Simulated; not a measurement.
# MgAl3, r2SCAN: a self-consistent calculation at fixed positions

Program: an electronic-structure code (development build), plane waves with its own PAW datasets. The cell is a known structure type with other elements put in, at an estimated volume. It was generated, and needn't be a real material.

## Input

Lengths are in Å, energies in eV and positions fractional. Keys for the starting density, mixing and convergence are left out.

```yaml
crystal:
  lattice:
    - [0.0, 3.85973, 0.0]
    - [3.85973, 0.0, 0.0]
    - [1.929865, 1.929865, -4.290699]
  atoms:
    - { symbol: Mg, position: [0.5, 0.5, 0.0] }
    - { symbol: Al, position: [0.0, 0.0, 0.0] }
    - { symbol: Al, position: [0.75, 0.25, 0.5] }
    - { symbol: Al, position: [0.25, 0.75, 0.5] }
kpoints:
  mp_grid: { grid: [5, 5, 4], shift: [0.0, 0.0, 0.5] }
magnetization:
  spin_polarized: false
scf:
  occupations: { method: fermi_dirac }
  lower_state_search: "off"
hamiltonian:
  pseudopotentials: { kind: paw }
  xc: r2scan
basis:
  ecutwfc: 500
```

## Result

- Free energy: -3547.3374 eV per cell, -886.8343 eV per atom (its zero depends on the PAW datasets)
- Energy extrapolated to zero smearing: -3547.3145 eV per cell
- Valence electrons: 19
- k-points at the start of the run: 30
- Spin: not polarised

Electrons near each atom are the smooth valence density's integral over a sphere (radii in Å: Mg 1.40, Al 1.40). The spheres may overlap, only waves up to 11 Å⁻¹ are summed, and the values aren't ionic charges.

| Atom | Electrons |
|---|---|
| Mg 1 | 9.25 |
| Al 2 | 2.18 |
| Al 3 | 2.20 |
| Al 4 | 2.20 |

Long-wave Fourier components of the smooth valence density, as its integral over the cell times exp(-iG·r), in electrons:

| h k l | d, Å | Re | Im |
|---|---|---|---|
| 0 0 1 | 4.291 | 6.82 | 0.00 |
| 0 1 0 | 3.520 | -6.73 | 0.00 |
| 0 1 1 | 3.520 | -6.72 | 0.00 |
| 1 0 0 | 3.520 | -6.73 | 0.00 |
| 1 0 1 | 3.520 | -6.72 | 0.00 |
| 1 1 1 | 2.729 | 6.48 | 0.00 |
| 1 -1 0 | 2.729 | 6.50 | 0.00 |
| 1 1 0 | 2.303 | 6.12 | 0.00 |
| 1 1 2 | 2.303 | 6.13 | 0.00 |
| 1 -1 1 | 2.303 | 6.14 | 0.00 |
| 1 -1 -1 | 2.303 | 6.14 | 0.00 |
| 0 1 2 | 2.298 | -6.22 | 0.00 |
| 0 1 -1 | 2.298 | -6.23 | 0.00 |
| 1 0 2 | 2.298 | -6.22 | 0.00 |

This state isn't known to be the ground state.
